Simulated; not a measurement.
# SnMn3N, PBEsol: a self-consistent calculation at fixed positions

Program: an electronic-structure code (development build), plane waves with its own PAW datasets. The cell matches entry 1009050 of the Crystallography Open Database, at 1.015 times its volume per atom.

## Input

Lengths are in Å, energies in eV and positions fractional. Keys for the starting density, mixing and convergence are left out.

```yaml
crystal:
  lattice:
    - [4.079693, 0.0, 0.0]
    - [0.0, 4.079693, 0.0]
    - [0.0, 0.0, 4.079693]
  atoms:
    - { symbol: Sn, position: [0.0, 0.0, 0.0] }
    - { symbol: Mn, position: [0.0, 0.5, 0.5] }
    - { symbol: Mn, position: [0.5, 0.0, 0.5] }
    - { symbol: Mn, position: [0.5, 0.5, 0.0] }
    - { symbol: "N", position: [0.5, 0.5, 0.5] }
kpoints:
  mp_grid: { grid: [5, 5, 5], shift: [0.5, 0.5, 0.5] }
magnetization:
  spin_polarized: false
scf:
  occupations: { method: fermi_dirac }
  lower_state_search: "off"
hamiltonian:
  pseudopotentials: { kind: paw }
  xc: pbesol
basis:
  ecutwfc: 420
```

## Result

- Free energy: -17934.1442 eV per cell, -3586.8288 eV per atom (its zero depends on the PAW datasets)
- Energy extrapolated to zero smearing: -17933.9940 eV per cell
- Valence electrons: 64
- k-points at the start of the run: 10
- Spin: not polarised

Electrons near each atom are the smooth valence density's integral over a sphere (radii in Å: Sn 1.40, Mn 1.40, N 1.02). The spheres may overlap, only waves up to 11 Å⁻¹ are summed, and the values aren't ionic charges.

| Atom | Electrons |
|---|---|
| Sn 1 | 12.32 |
| Mn 2 | 14.68 |
| Mn 3 | 14.68 |
| Mn 4 | 14.68 |
| N 5 | 4.93 |

Long-wave Fourier components of the smooth valence density, as its integral over the cell times exp(-iG·r), in electrons:

| h k l | d, Å | Re | Im |
|---|---|---|---|
| 0 0 1 | 4.080 | -5.94 | 0.00 |
| 0 1 0 | 4.080 | -5.94 | 0.00 |
| 1 0 0 | 4.080 | -5.94 | 0.00 |
| 0 1 1 | 2.885 | 0.86 | 0.00 |
| 0 1 -1 | 2.885 | 0.86 | 0.00 |
| 1 0 1 | 2.885 | 0.86 | 0.00 |
| 1 0 -1 | 2.885 | 0.86 | 0.00 |
| 1 1 0 | 2.885 | 0.86 | 0.00 |
| 1 -1 0 | 2.885 | 0.86 | 0.00 |
| 1 1 1 | 2.355 | 29.9 | 0.00 |
| 1 1 -1 | 2.355 | 29.9 | 0.00 |
| 1 -1 1 | 2.355 | 29.9 | 0.00 |
| 1 -1 -1 | 2.355 | 29.9 | 0.00 |
| 0 0 2 | 2.040 | 30.3 | 0.00 |

This state isn't known to be the ground state.
